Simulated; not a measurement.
# Se6Tl6B2, a composed functional: a self-consistent calculation at fixed positions

Program: an electronic-structure code (development build), plane waves with its own PAW datasets. The cell is disordered. It was generated, and needn't be a real material.

## Input

Lengths are in Å, energies in eV and positions fractional. Keys for the starting density, mixing and convergence are left out.

```yaml
crystal:
  lattice:
    - [6.951572, -2.032893, 1.281619]
    - [-0.2471, 7.622886, -0.055678]
    - [0.735086, -0.099041, 7.570627]
  atoms:
    - { symbol: Se, position: [0.135781, 0.318263, 0.371622] }
    - { symbol: Se, position: [0.476894, 0.855625, 0.578804] }
    - { symbol: Se, position: [0.135722, 0.792727, 0.911234] }
    - { symbol: Se, position: [0.635743, 0.596545, 0.309583] }
    - { symbol: Se, position: [0.337109, 0.446089, 0.657983] }
    - { symbol: Se, position: [0.734295, 0.673966, 0.674036] }
    - { symbol: Tl, position: [0.393153, 0.588412, 0.033907] }
    - { symbol: Tl, position: [0.906614, 0.120008, 0.76246] }
    - { symbol: Tl, position: [0.843957, 0.010232, 0.21213] }
    - { symbol: Tl, position: [0.489873, 0.099284, 0.063958] }
    - { symbol: Tl, position: [0.142284, 0.915529, 0.436025] }
    - { symbol: Tl, position: [0.68338, 0.281046, 0.51652] }
    - { symbol: B, position: [0.202307, 0.216006, 0.955724] }
    - { symbol: B, position: [0.002686, 0.507295, 0.657132] }
kpoints:
  mp_grid: { grid: [3, 3, 3], shift: [0.0, 0.5, 0.5] }
magnetization:
  spin_polarized: false
scf:
  occupations: { method: fermi_dirac }
  lower_state_search: "off"
hamiltonian:
  pseudopotentials: { kind: paw }
  xc: { exchange: r2scan, correlation: pbesol }
basis:
  ecutwfc: 500
```

## Result

- Free energy: -102047.6920 eV per cell, -7289.1209 eV per atom (its zero depends on the PAW datasets)
- Energy extrapolated to zero smearing: -102047.5601 eV per cell
- Valence electrons: 180
- k-points at the start of the run: 14
- Spin: not polarised

Electrons near each atom are the smooth valence density's integral over a sphere (radii in Å: Se 1.40, Tl 1.40, B 1.15). The spheres may overlap, only waves up to 11 Å⁻¹ are summed, and the values aren't ionic charges.

| Atom | Electrons |
|---|---|
| Se 1 | 14.88 |
| Se 2 | 14.78 |
| Se 3 | 14.74 |
| Se 4 | 14.81 |
| Se 5 | 14.79 |
| Se 6 | 14.81 |
| Tl 7 | 11.18 |
| Tl 8 | 11.22 |
| Tl 9 | 11.20 |
| Tl 10 | 11.16 |
| Tl 11 | 11.19 |
| Tl 12 | 11.23 |
| B 13 | 2.06 |
| B 14 | 2.02 |

Long-wave Fourier components of the smooth valence density, as its integral over the cell times exp(-iG·r), in electrons:

| h k l | d, Å | Re | Im |
|---|---|---|---|
| 0 0 1 | 7.312 | -26.6 | 8.90 |
| 0 1 0 | 7.241 | -1.28 | 12.2 |
| 1 0 0 | 6.729 | -12.5 | -4.19 |
| 1 -1 0 | 5.945 | 21.9 | 17.6 |
| 1 0 1 | 5.809 | 7.69 | -11.6 |
| 0 1 1 | 5.320 | -0.90 | 1.68 |
| 1 -1 1 | 5.111 | -10.8 | -14.6 |
| 0 1 -1 | 4.987 | 23.6 | 11.4 |
| 1 0 -1 | 4.387 | 0.64 | -11.4 |
| 1 1 0 | 4.302 | 16.1 | -7.05 |
| 1 -1 -1 | 4.237 | -10.1 | 0.46 |
| 1 1 1 | 4.113 | 6.28 | 28.7 |
| 1 -2 0 | 3.710 | -51.1 | -13.8 |
| 1 0 2 | 3.662 | 0.31 | 9.10 |

This state isn't known to be the ground state.
